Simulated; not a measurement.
# NdRh2Ge2, a composed functional: a self-consistent calculation at fixed positions

Program: an electronic-structure code (development build), plane waves with its own PAW datasets. The cell is a crystal's, with a point defect. It was generated, and needn't be a real material.

## Input

Lengths are in Å, energies in eV and positions fractional. Keys for the starting density, mixing and convergence are left out.

```yaml
crystal:
  lattice:
    - [0.000113, 4.264736, 5.9e-05]
    - [4.264627, 0.000113, -9.2e-05]
    - [2.132485, 2.13235, -5.320661]
  atoms:
    - { symbol: Nd, position: [0.01259, 0.998573, 0.982787] }
    - { symbol: Rh, position: [0.764729, 0.264228, 0.494249] }
    - { symbol: Ge, position: [0.244875, 0.74074, 0.490795] }
    - { symbol: Rh, position: [0.375911, 0.370279, 0.231153] }
    - { symbol: Ge, position: [0.621204, 0.602201, 0.766514] }
kpoints:
  mp_grid: { grid: [5, 5, 4], shift: [0.5, 0.5, 0.0] }
magnetization:
  spin_polarized: false
scf:
  occupations: { method: fermi_dirac }
  lower_state_search: "off"
hamiltonian:
  pseudopotentials: { kind: paw }
  xc: { exchange: { slater: 0.53, pbe: 0.47 }, correlation: pbesol }
basis:
  ecutwfc: 420
```

## Result

- Free energy: -28325.9595 eV per cell, -5665.1919 eV per atom (its zero depends on the PAW datasets)
- Energy extrapolated to zero smearing: -28325.6195 eV per cell
- Valence electrons: 76
- k-points at the start of the run: 51
- Spin: not polarised

Electrons near each atom are the smooth valence density's integral over a sphere (radii in Å: Nd 1.40, Rh 1.40, Ge 1.40). The spheres may overlap, only waves up to 11 Å⁻¹ are summed, and the values aren't ionic charges.

| Atom | Electrons |
|---|---|
| Nd 1 | 11.46 |
| Rh 2 | 16.29 |
| Ge 3 | 13.03 |
| Rh 4 | 16.43 |
| Ge 5 | 13.19 |

Long-wave Fourier components of the smooth valence density, as its integral over the cell times exp(-iG·r), in electrons:

| h k l | d, Å | Re | Im |
|---|---|---|---|
| 0 0 1 | 5.321 | -13.1 | -2.42 |
| 1 0 0 | 3.959 | -7.00 | -0.31 |
| 0 1 1 | 3.959 | -7.30 | 2.51 |
| 1 0 1 | 3.959 | -11.6 | -0.77 |
| 0 1 0 | 3.958 | -10.8 | -4.54 |
| 1 1 1 | 3.016 | 6.59 | 2.55 |
| 1 -1 0 | 3.015 | 6.40 | -1.84 |
| 1 0 -1 | 2.727 | 16.2 | -2.22 |
| 0 1 2 | 2.727 | 14.6 | 2.13 |
| 1 0 2 | 2.727 | 17.5 | 2.39 |
| 0 1 -1 | 2.727 | 17.8 | 0.32 |
| 0 0 2 | 2.660 | 5.73 | 2.43 |
| 1 1 2 | 2.624 | 26.2 | 1.33 |
| 1 1 0 | 2.623 | 24.7 | -0.65 |

This state isn't known to be the ground state.
